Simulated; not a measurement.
# Eu8Ni2, a composed functional +U: a self-consistent calculation at fixed positions

Program: an electronic-structure code (development build), plane waves with its own PAW datasets. The cell is a known structure type with other elements put in, at an estimated volume. It was generated, and needn't be a real material.

## Input

Lengths are in Å, energies in eV and positions fractional. Keys for the starting density, mixing and convergence are left out.

```yaml
crystal:
  lattice:
    - [-4.62357, 4.62357, 4.249758]
    - [4.62357, -4.62357, 4.249758]
    - [4.62357, 4.62357, -4.249758]
  atoms:
    - { symbol: Eu, position: [0.2351, 0.9308, 0.3043] }
    - { symbol: Eu, position: [0.6808, 0.8765, 0.1957] }
    - { symbol: Eu, position: [0.6265, 0.9308, 0.6957] }
    - { symbol: Eu, position: [0.6808, 0.4851, 0.8043] }
    - { symbol: Eu, position: [0.5149, 0.3192, 0.1957] }
    - { symbol: Eu, position: [0.0692, 0.7649, 0.6957] }
    - { symbol: Eu, position: [0.1235, 0.3192, 0.8043] }
    - { symbol: Eu, position: [0.0692, 0.3735, 0.3043] }
    - { symbol: Ni, position: [0.0, 0.0, 0.0] }
    - { symbol: Ni, position: [0.75, 0.25, 0.5] }
kpoints:
  mp_grid: { grid: [3, 3, 3], shift: [0.5, 0.5, 0.5] }
magnetization:
  spin_polarized: false
scf:
  occupations: { method: gaussian, width: 0.1113 }
hamiltonian:
  pseudopotentials: { kind: paw }
  xc: { exchange: { pbe: 0.22, rpbe: 0.78 }, correlation: lda }
  hubbard:
    projectors: all-electron-ortho-atomic
    sites:
      - { species: Eu, l: f, u_eff: 6.12 }
      - { species: Ni, l: d, u_eff: 3.71 }
basis:
  ecutwfc: 420
```

## Result

- Free energy: -82462.1580 eV per cell, -8246.2158 eV per atom (its zero depends on the PAW datasets)
- Energy extrapolated to zero smearing: -82462.0247 eV per cell
- Valence electrons: 172
- k-points at the start of the run: 14 (the crystal's symmetry wasn't imposed)
- Spin: not polarised

Electrons near each atom are the smooth valence density's integral over a sphere (radii in Å: Eu 1.40, Ni 1.38). The spheres may overlap, only waves up to 11 Å⁻¹ are summed, and the values aren't ionic charges.

| Atom | Electrons |
|---|---|
| Eu 1 | 14.62 |
| Eu 2 | 14.62 |
| Eu 3 | 14.62 |
| Eu 4 | 14.62 |
| Eu 5 | 14.62 |
| Eu 6 | 14.62 |
| Eu 7 | 14.62 |
| Eu 8 | 14.62 |
| Ni 9 | 17.58 |
| Ni 10 | 17.58 |

Eigenvalues of the Hubbard occupation matrices (for one spin):

- Eu 1 4f: 0.00 0.00 0.00 0.15 1.00 1.00 1.00
- Eu 2 4f: 0.00 0.00 0.00 0.15 1.00 1.00 1.00
- Eu 3 4f: 0.00 0.00 0.00 0.15 1.00 1.00 1.00
- Eu 4 4f: 0.00 0.00 0.00 0.15 1.00 1.00 1.00
- Eu 5 4f: 0.00 0.00 0.00 0.15 1.00 1.00 1.00
- Eu 6 4f: 0.00 0.00 0.00 0.15 1.00 1.00 1.00
- Eu 7 4f: 0.00 0.00 0.00 0.15 1.00 1.00 1.00
- Eu 8 4f: 0.00 0.00 0.00 0.15 1.00 1.00 1.00
- Ni 9 3d: 0.85 0.90 0.90 0.92 0.93
- Ni 10 3d: 0.85 0.90 0.90 0.92 0.93

Long-wave Fourier components of the smooth valence density, as its integral over the cell times exp(-iG·r), in electrons:

| h k l | d, Å | Re | Im |
|---|---|---|---|
| 0 1 0 | 6.258 | 18.1 | -18.1 |
| 0 1 -1 | 6.258 | 18.1 | 18.1 |
| 1 0 0 | 6.258 | 18.1 | 18.1 |
| 1 0 -1 | 6.258 | 18.1 | -18.1 |
| 1 -1 1 | 4.624 | 43.6 | 0.00 |
| 1 -1 -1 | 4.624 | 43.6 | 0.00 |
| 0 1 1 | 3.719 | -3.46 | -3.46 |
| 0 1 -2 | 3.719 | -3.46 | 3.46 |
| 1 0 1 | 3.719 | -3.46 | 3.46 |
| 1 0 -2 | 3.719 | -3.46 | -3.46 |
| 1 -2 0 | 3.719 | -3.46 | 3.46 |
| 1 -2 1 | 3.719 | -3.46 | -3.46 |
| 2 -1 0 | 3.719 | -3.46 | 3.46 |
| 2 -1 -1 | 3.719 | -3.46 | -3.46 |

This state isn't known to be the ground state.
